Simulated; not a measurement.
# Cr2Cu4O8, PBE +U: a self-consistent calculation at fixed positions

Program: an electronic-structure code (development build), plane waves with its own PAW datasets. The cell is a known structure type with other elements put in, at an estimated volume. It was generated, and needn't be a real material.

## Input

Lengths are in Å, energies in eV and positions fractional. Keys for the starting density, mixing and convergence are left out.

```yaml
crystal:
  lattice:
    - [0.0, 3.90697911, 3.90697911]
    - [3.90697911, 0.0, 3.90697911]
    - [3.90697911, 3.90697911, 0.0]
  atoms:
    - { symbol: Cr, position: [0.125, 0.125, 0.125], spin: 3.0 }
    - { symbol: Cr, position: [0.875, 0.875, 0.875], spin: -3.0 }
    - { symbol: Cu, position: [0.5, 0.5, 0.5], spin: 1.0 }
    - { symbol: Cu, position: [0.0, 0.5, 0.5], spin: -1.0 }
    - { symbol: Cu, position: [0.5, 0.5, 0.0], spin: 1.0 }
    - { symbol: Cu, position: [0.5, 0.0, 0.5], spin: -1.0 }
    - { symbol: O, position: [0.2639, 0.2639, 0.2639], spin: 0.0 }
    - { symbol: O, position: [0.2917, 0.7361, 0.7361], spin: 0.0 }
    - { symbol: O, position: [0.2639, 0.2639, 0.7083], spin: 0.0 }
    - { symbol: O, position: [0.7361, 0.2917, 0.7361], spin: 0.0 }
    - { symbol: O, position: [0.7083, 0.2639, 0.2639], spin: 0.0 }
    - { symbol: O, position: [0.7361, 0.7361, 0.7361], spin: 0.0 }
    - { symbol: O, position: [0.2639, 0.7083, 0.2639], spin: 0.0 }
    - { symbol: O, position: [0.7361, 0.7361, 0.2917], spin: 0.0 }
kpoints:
  mp_grid: { grid: [4, 4, 4], shift: [0.0, 0.0, 0.0] }
magnetization:
  spin_polarized: true
scf:
  occupations: { method: fermi_dirac }
hamiltonian:
  pseudopotentials: { kind: paw }
  xc: pbe
  hubbard:
    projectors: all-electron-ortho-atomic
    sites:
      - { species: Cr, l: d, u: 1.88, j: 0.75 }
      - { species: Cu, l: d, u: 6.09, j: 0.93 }
basis:
  ecutwfc: 420
```

## Result

- Free energy: -37776.1430 eV per cell, -2698.2959 eV per atom (its zero depends on the PAW datasets)
- Energy extrapolated to zero smearing: -37776.0695 eV per cell
- Valence electrons: 152
- k-points at the start of the run: 18
- Spin: collinear
- Total spin moment of the cell: about 0.0 μB

Electrons near each atom are the smooth valence density's integral over a sphere (radii in Å: Cr 1.40, Cu 1.40, O 0.95). The spheres may overlap, only waves up to 11 Å⁻¹ are summed, and the values aren't ionic charges. The spin moments are the program's own, from other spheres that don't overlap.

| Atom | Electrons | Spin moment, μB |
|---|---|---|
| Cr 1 | 14.28 | -1.97 |
| Cr 2 | 14.28 | -1.97 |
| Cu 3 | 20.80 | 0.70 |
| Cu 4 | 20.80 | 0.70 |
| Cu 5 | 20.80 | 0.70 |
| Cu 6 | 20.80 | 0.70 |
| O 7 | 5.84 | 0.26 |
| O 8 | 5.84 | 0.26 |
| O 9 | 5.84 | 0.26 |
| O 10 | 5.84 | 0.26 |
| O 11 | 5.84 | 0.26 |
| O 12 | 5.84 | 0.26 |
| O 13 | 5.84 | 0.26 |
| O 14 | 5.84 | 0.26 |

Long-wave Fourier components of the smooth valence density, as its integral over the cell times exp(-iG·r), in electrons:

| h k l | d, Å | Re | Im |
|---|---|---|---|
| 0 0 1 | 4.511 | -22.6 | 0.00 |
| 0 1 0 | 4.511 | -22.6 | 0.00 |
| 1 0 0 | 4.511 | -22.6 | 0.00 |
| 1 1 1 | 4.511 | 22.6 | 0.00 |
| 1 2 1 | 2.763 | -18.5 | 0.00 |
| 2 1 1 | 2.763 | -18.5 | 0.00 |
| 0 1 -1 | 2.763 | 18.5 | 0.00 |
| 1 0 -1 | 2.763 | 18.5 | 0.00 |
| 1 1 2 | 2.763 | -18.5 | 0.00 |
| 1 -1 0 | 2.763 | 18.5 | 0.00 |
| 0 1 2 | 2.356 | -35.3 | 0.00 |
| 0 2 1 | 2.356 | -35.3 | 0.00 |
| 1 0 2 | 2.356 | -35.3 | 0.00 |
| 1 2 0 | 2.356 | -35.3 | 0.00 |

This state isn't known to be the ground state.
